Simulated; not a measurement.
# Te6Ta3, r2SCAN: a self-consistent calculation at fixed positions

Program: an electronic-structure code (development build), plane waves with its own PAW datasets. The cell is strained, with displaced atoms. It was generated, and needn't be a real material.

## Input

Lengths are in Å, energies in eV and positions fractional. Keys for the starting density, mixing and convergence are left out.

```yaml
crystal:
  lattice:
    - [0.013863, 3.71863, 0.003959]
    - [2.920592, -1.840198, 6.823119]
    - [6.472631, 0.017543, -6.976796]
  atoms:
    - { symbol: Te, position: [0.990506, 0.986145, 0.692071] }
    - { symbol: Te, position: [0.004499, 0.010486, 0.308311] }
    - { symbol: Ta, position: [0.628788, 0.278843, 0.289821] }
    - { symbol: Ta, position: [0.365805, 0.726353, 0.712648] }
    - { symbol: Te, position: [0.301418, 0.592037, 0.377897] }
    - { symbol: Te, position: [0.700246, 0.401065, 0.619481] }
    - { symbol: Ta, position: [0.99378, 0.997497, 0.001316] }
    - { symbol: Te, position: [0.650321, 0.296532, 0.012455] }
    - { symbol: Te, position: [0.35933, 0.708799, 0.989825] }
kpoints:
  mp_grid: { grid: [5, 3, 2], shift: [0.5, 0.0, 0.0] }
magnetization:
  spin_polarized: false
scf:
  occupations: { method: fermi_dirac }
  lower_state_search: "off"
hamiltonian:
  pseudopotentials: { kind: paw }
  xc: r2scan
basis:
  ecutwfc: 500
```

## Result

- Free energy: -71805.5192 eV per cell, -7978.3910 eV per atom (its zero depends on the PAW datasets)
- Energy extrapolated to zero smearing: -71805.4551 eV per cell
- Valence electrons: 135
- k-points at the start of the run: 16
- Spin: not polarised

Electrons near each atom are the smooth valence density's integral over a sphere (radii in Å: Te 1.40, Ta 1.40). The spheres may overlap, only waves up to 11 Å⁻¹ are summed, and the values aren't ionic charges.

| Atom | Electrons |
|---|---|
| Te 1 | 14.22 |
| Te 2 | 14.20 |
| Ta 3 | 11.13 |
| Ta 4 | 11.12 |
| Te 5 | 14.18 |
| Te 6 | 14.16 |
| Ta 7 | 11.11 |
| Te 8 | 14.21 |
| Te 9 | 14.25 |

Long-wave Fourier components of the smooth valence density, as the integral over the cell of the density times exp(-iG·r), in electrons:

| h k l | d, Å | Re | Im |
|---|---|---|---|
| 0 0 1 | 8.699 | 3.59 | -0.43 |
| 0 1 -1 | 6.871 | 25.6 | 0.12 |
| 0 1 0 | 6.788 | 4.61 | 0.15 |
| 0 1 -2 | 4.608 | -6.53 | 0.13 |
| 0 1 1 | 4.533 | -2.30 | 1.32 |
| 0 0 2 | 4.349 | 0.10 | -0.18 |
| 0 2 -1 | 3.713 | -9.15 | 1.07 |
| 1 0 0 | 3.593 | -1.20 | 0.90 |
| 1 -1 0 | 3.580 | 0.89 | 0.31 |
| 1 -1 1 | 3.450 | -4.20 | -0.20 |
| 1 0 -1 | 3.446 | -2.86 | 0.12 |
| 0 2 -2 | 3.436 | -33.5 | -0.45 |
| 0 2 0 | 3.394 | 3.67 | 2.07 |
| 1 0 1 | 3.208 | -7.91 | 0.61 |

This state isn't known to be the ground state.
